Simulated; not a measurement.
# Fe4Yb2, r2SCAN: a self-consistent calculation at fixed positions

Program: an electronic-structure code (development build), plane waves with its own PAW datasets. The cell is strained, with displaced atoms. It was generated, and needn't be a real material.

## Input

Lengths are in Å, energies in eV and positions fractional. Keys for the starting density, mixing and convergence are left out.

```yaml
crystal:
  lattice:
    - [-0.068318, 3.575616, 3.626545]
    - [3.560153, -0.031321, 3.589549]
    - [3.528503, 3.506969, 0.000329]
  atoms:
    - { symbol: Fe, position: [0.619148, 0.610387, 0.631868] }
    - { symbol: Fe, position: [0.119497, 0.617096, 0.633013] }
    - { symbol: Fe, position: [0.643398, 0.610327, 0.134764] }
    - { symbol: Fe, position: [0.638196, 0.112391, 0.631905] }
    - { symbol: Yb, position: [0.002973, 0.991624, 0.007592] }
    - { symbol: Yb, position: [0.260365, 0.248011, 0.232921] }
kpoints:
  mp_grid: { grid: [4, 4, 5], shift: [0.5, 0.5, 0.0] }
magnetization:
  spin_polarized: false
scf:
  occupations: { method: gaussian, width: 0.2481 }
  lower_state_search: standard
hamiltonian:
  pseudopotentials: { kind: paw }
  xc: r2scan
basis:
  ecutwfc: 500
```

## Result

- Free energy: -45551.5376 eV per cell, -7591.9229 eV per atom (its zero depends on the PAW datasets)
- Energy extrapolated to zero smearing: -45551.2836 eV per cell
- Valence electrons: 112
- k-points at the start of the run: 40
- Spin: not polarised

Electrons near each atom are the smooth valence density's integral over a sphere (radii in Å: Fe 1.40, Yb 1.40). The spheres may overlap, only waves up to 11 Å⁻¹ are summed, and the values aren't ionic charges.

| Atom | Electrons |
|---|---|
| Fe 1 | 15.86 |
| Fe 2 | 15.84 |
| Fe 3 | 15.87 |
| Fe 4 | 15.85 |
| Yb 5 | 22.24 |
| Yb 6 | 22.25 |

Long-wave Fourier components of the smooth valence density, as its integral over the cell times exp(-iG·r), in electrons:

| h k l | d, Å | Re | Im |
|---|---|---|---|
| 1 0 0 | 4.202 | 1.13 | 0.99 |
| 0 1 0 | 4.145 | -0.75 | -0.93 |
| 1 1 1 | 4.096 | -2.34 | 1.86 |
| 0 0 1 | 4.095 | 3.18 | -0.52 |
| 1 1 0 | 3.608 | 0.32 | 1.65 |
| 0 1 1 | 3.577 | -0.11 | -2.07 |
| 1 0 1 | 3.556 | 0.72 | -2.05 |
| 1 -1 0 | 2.558 | 29.3 | -3.08 |
| 1 0 -1 | 2.553 | 29.2 | -2.02 |
| 2 1 1 | 2.546 | 29.1 | -5.99 |
| 1 2 1 | 2.528 | 29.3 | 0.32 |
| 0 1 -1 | 2.520 | 29.0 | -0.34 |
| 1 1 2 | 2.487 | 28.7 | 1.39 |
| 2 1 0 | 2.189 | 25.7 | 27.3 |

This state isn't known to be the ground state.
